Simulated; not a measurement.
# Zn2Na2Sb2, PBE: a self-consistent calculation at fixed positions

Program: an electronic-structure code (development build), plane waves with its own PAW datasets. The cell is strained, with displaced atoms. It was generated, and needn't be a real material.

## Input

Lengths are in Å, energies in eV and positions fractional. Keys for the starting density, mixing and convergence are left out.

```yaml
crystal:
  lattice:
    - [4.513361, 0.038762, -0.01237]
    - [0.038762, 4.626701, 0.011716]
    - [-0.020868, 0.019765, 7.669275]
  atoms:
    - { symbol: Zn, position: [0.738788, 0.257301, 0.490172] }
    - { symbol: Zn, position: [0.233833, 0.806299, 0.508078] }
    - { symbol: Na, position: [0.258131, 0.235074, 0.116809] }
    - { symbol: Na, position: [0.688208, 0.770483, 0.832625] }
    - { symbol: Sb, position: [0.249007, 0.219259, 0.725686] }
    - { symbol: Sb, position: [0.786504, 0.787884, 0.264843] }
kpoints:
  mp_grid: { grid: [4, 4, 3], shift: [0.5, 0.0, 0.0] }
magnetization:
  spin_polarized: false
scf:
  occupations: { method: gaussian, width: 0.0319 }
  lower_state_search: "off"
hamiltonian:
  pseudopotentials: { kind: paw }
  xc: pbe
basis:
  ecutwfc: 420
```

## Result

- Free energy: -22581.2688 eV per cell, -3763.5448 eV per atom (its zero depends on the PAW datasets)
- Energy extrapolated to zero smearing: -22581.2688 eV per cell
- Valence electrons: 72
- k-points at the start of the run: 24
- Spin: not polarised

Electrons near each atom are the smooth valence density's integral over a sphere (radii in Å: Zn 1.40, Na 1.40, Sb 1.40). The spheres may overlap, only waves up to 11 Å⁻¹ are summed, and the values aren't ionic charges.

| Atom | Electrons |
|---|---|
| Zn 1 | 11.02 |
| Zn 2 | 11.12 |
| Na 3 | 8.23 |
| Na 4 | 8.23 |
| Sb 5 | 13.19 |
| Sb 6 | 13.11 |

Long-wave Fourier components of the smooth valence density, as the integral over the cell of the density times exp(-iG·r), in electrons:

| h k l | d, Å | Re | Im |
|---|---|---|---|
| 0 0 1 | 7.669 | -15.4 | 1.43 |
| 0 1 0 | 4.626 | 9.81 | -0.76 |
| 1 0 0 | 4.513 | -0.24 | -0.84 |
| 0 1 1 | 3.970 | 6.46 | -0.53 |
| 0 1 -1 | 3.952 | -11.3 | -0.67 |
| 1 0 -1 | 3.899 | -13.6 | 3.01 |
| 1 0 1 | 3.880 | 9.21 | -5.85 |
| 0 0 2 | 3.835 | -4.84 | -1.98 |
| 1 1 0 | 3.258 | -13.9 | -1.64 |
| 1 -1 0 | 3.203 | 14.7 | -4.15 |
| 1 1 -1 | 2.999 | -29.8 | 2.70 |
| 1 1 1 | 2.998 | -15.5 | -1.24 |
| 1 -1 -1 | 2.964 | 23.0 | 5.26 |
| 0 1 2 | 2.960 | -16.0 | -5.01 |

This state isn't known to be the ground state.
